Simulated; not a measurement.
# O4H4Ca2, a composed functional: a self-consistent calculation at fixed positions

Program: an electronic-structure code (development build), plane waves with its own PAW datasets. The cell is strained, with displaced atoms. It was generated, and needn't be a real material.

## Input

Lengths are in Å, energies in eV and positions fractional. Keys for the starting density, mixing and convergence are left out.

```yaml
crystal:
  lattice:
    - [5.426674, 3.069325, 0.026769]
    - [-1.813098, 3.076612, -0.089267]
    - [0.079388, -0.095209, 4.889617]
  atoms:
    - { symbol: O, position: [0.175414, 0.542613, 0.802657] }
    - { symbol: O, position: [0.658886, 0.000658, 0.74312] }
    - { symbol: O, position: [0.336621, 0.988923, 0.245626] }
    - { symbol: O, position: [0.83568, 0.530521, 0.229022] }
    - { symbol: H, position: [0.185338, 0.509351, 0.549033] }
    - { symbol: H, position: [0.671133, 0.995777, 0.563837] }
    - { symbol: H, position: [0.30883, 0.019075, 0.414467] }
    - { symbol: H, position: [0.847352, 0.499088, 0.452484] }
    - { symbol: Ca, position: [0.018305, 0.986003, 0.993146] }
    - { symbol: Ca, position: [0.502756, 0.537114, 0.998002] }
kpoints:
  mp_grid: { grid: [3, 5, 4], shift: [0.5, 0.0, 0.5] }
magnetization:
  spin_polarized: false
scf:
  occupations: { method: fermi_dirac, width: 0.0441 }
  lower_state_search: "off"
hamiltonian:
  pseudopotentials: { kind: paw }
  xc: { exchange: { slater: 0.31, rpbe: 0.69 }, correlation: pbe }
basis:
  ecutwfc: 420
```

## Result

- Free energy: -5917.6738 eV per cell, -591.7674 eV per atom (its zero depends on the PAW datasets)
- Energy extrapolated to zero smearing: -5917.6738 eV per cell
- Valence electrons: 48
- k-points at the start of the run: 30
- Spin: not polarised

Electrons near each atom are the smooth valence density's integral over a sphere (radii in Å: O 0.95, H 0.66, Ca 1.40). The spheres may overlap, only waves up to 11 Å⁻¹ are summed, and the values aren't ionic charges.

| Atom | Electrons |
|---|---|
| O 1 | 5.68 |
| O 2 | 5.92 |
| O 3 | 5.97 |
| O 4 | 5.71 |
| H 5 | 0.59 |
| H 6 | 1.32 |
| H 7 | 1.45 |
| H 8 | 0.76 |
| Ca 9 | 8.73 |
| Ca 10 | 8.63 |

Long-wave Fourier components of the smooth valence density, as its integral over the cell times exp(-iG·r), in electrons:

| h k l | d, Å | Re | Im |
|---|---|---|---|
| 1 0 0 | 6.233 | -0.53 | -1.16 |
| 0 0 1 | 4.885 | 15.1 | 0.07 |
| 1 0 1 | 3.860 | 0.83 | -2.28 |
| 1 0 -1 | 3.830 | 1.28 | -1.45 |
| 0 1 0 | 3.567 | 0.51 | 4.65 |
| 1 -1 0 | 3.120 | 0.52 | -0.77 |
| 2 0 0 | 3.117 | 1.23 | -1.25 |
| 1 1 0 | 3.073 | 1.78 | -0.69 |
| 0 1 -1 | 2.952 | -1.87 | 1.86 |
| 0 1 1 | 2.815 | -1.86 | 2.53 |
| 1 -1 1 | 2.688 | -4.72 | -0.54 |
| 1 1 -1 | 2.648 | 25.0 | -2.76 |
| 2 0 1 | 2.637 | 24.7 | -1.52 |
| 2 0 -1 | 2.618 | -4.93 | -1.82 |

This state isn't known to be the ground state.
